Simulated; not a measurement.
# O, r2SCAN: a self-consistent calculation at fixed positions

Program: an electronic-structure code (development build), plane waves with its own PAW datasets. The system is an isolated atom, molecule or cluster in a periodic box.

## Input

Lengths are in Å, energies in eV and positions fractional. Keys for the starting density, mixing and convergence are left out.

```yaml
crystal:
  lattice:
    - [9.711143, 0.0, 0.0]
    - [0.0, 9.231432, 0.0]
    - [0.0, 0.0, 9.639899]
  atoms:
    - { symbol: O, position: [0.5, 0.5, 0.5], spin: 2.0 }
kpoints:
  mp_grid: { grid: [1, 1, 1], shift: [0.0, 0.0, 0.0] }
magnetization:
  spin_polarized: true
scf:
  occupations: { method: gaussian, width: 0.0734 }
hamiltonian:
  pseudopotentials: { kind: paw }
  xc: r2scan
basis:
  ecutwfc: 500
```

## Result

- Free energy: -563.1422 eV per cell, -563.1422 eV per atom (its zero depends on the PAW datasets)
- Energy extrapolated to zero smearing: -563.1422 eV per cell
- Valence electrons: 6
- k-points at the start of the run: 1
- Spin: collinear
- Total spin moment of the cell: about 2.0 μB

Electrons near each atom are the smooth valence density's integral over a sphere (radii in Å: O 0.95). The spheres may overlap, only waves up to 11 Å⁻¹ are summed, and the values aren't ionic charges. The spin moments are the program's own, from other spheres that don't overlap.

| Atom | Electrons | Spin moment, μB |
|---|---|---|
| O 1 | 5.04 | 2.00 |

Long-wave Fourier components of the smooth valence density, as its integral over the cell times exp(-iG·r), in electrons:

| h k l | d, Å | Re | Im |
|---|---|---|---|
| 1 0 0 | 9.711 | -5.80 | 0.00 |
| 0 0 1 | 9.640 | -5.80 | 0.00 |
| 0 1 0 | 9.231 | -5.72 | 0.00 |
| 1 0 1 | 6.841 | 5.61 | 0.00 |
| 1 0 -1 | 6.841 | 5.61 | 0.00 |
| 1 1 0 | 6.691 | 5.54 | 0.00 |
| 1 -1 0 | 6.691 | 5.54 | 0.00 |
| 0 1 1 | 6.667 | 5.53 | 0.00 |
| 0 1 -1 | 6.667 | 5.53 | 0.00 |
| 1 1 1 | 5.497 | -5.36 | 0.00 |
| 1 1 -1 | 5.497 | -5.36 | 0.00 |
| 1 -1 1 | 5.497 | -5.36 | 0.00 |
| 1 -1 -1 | 5.497 | -5.36 | 0.00 |
| 2 0 0 | 4.856 | 5.26 | 0.00 |

This state isn't known to be the ground state.
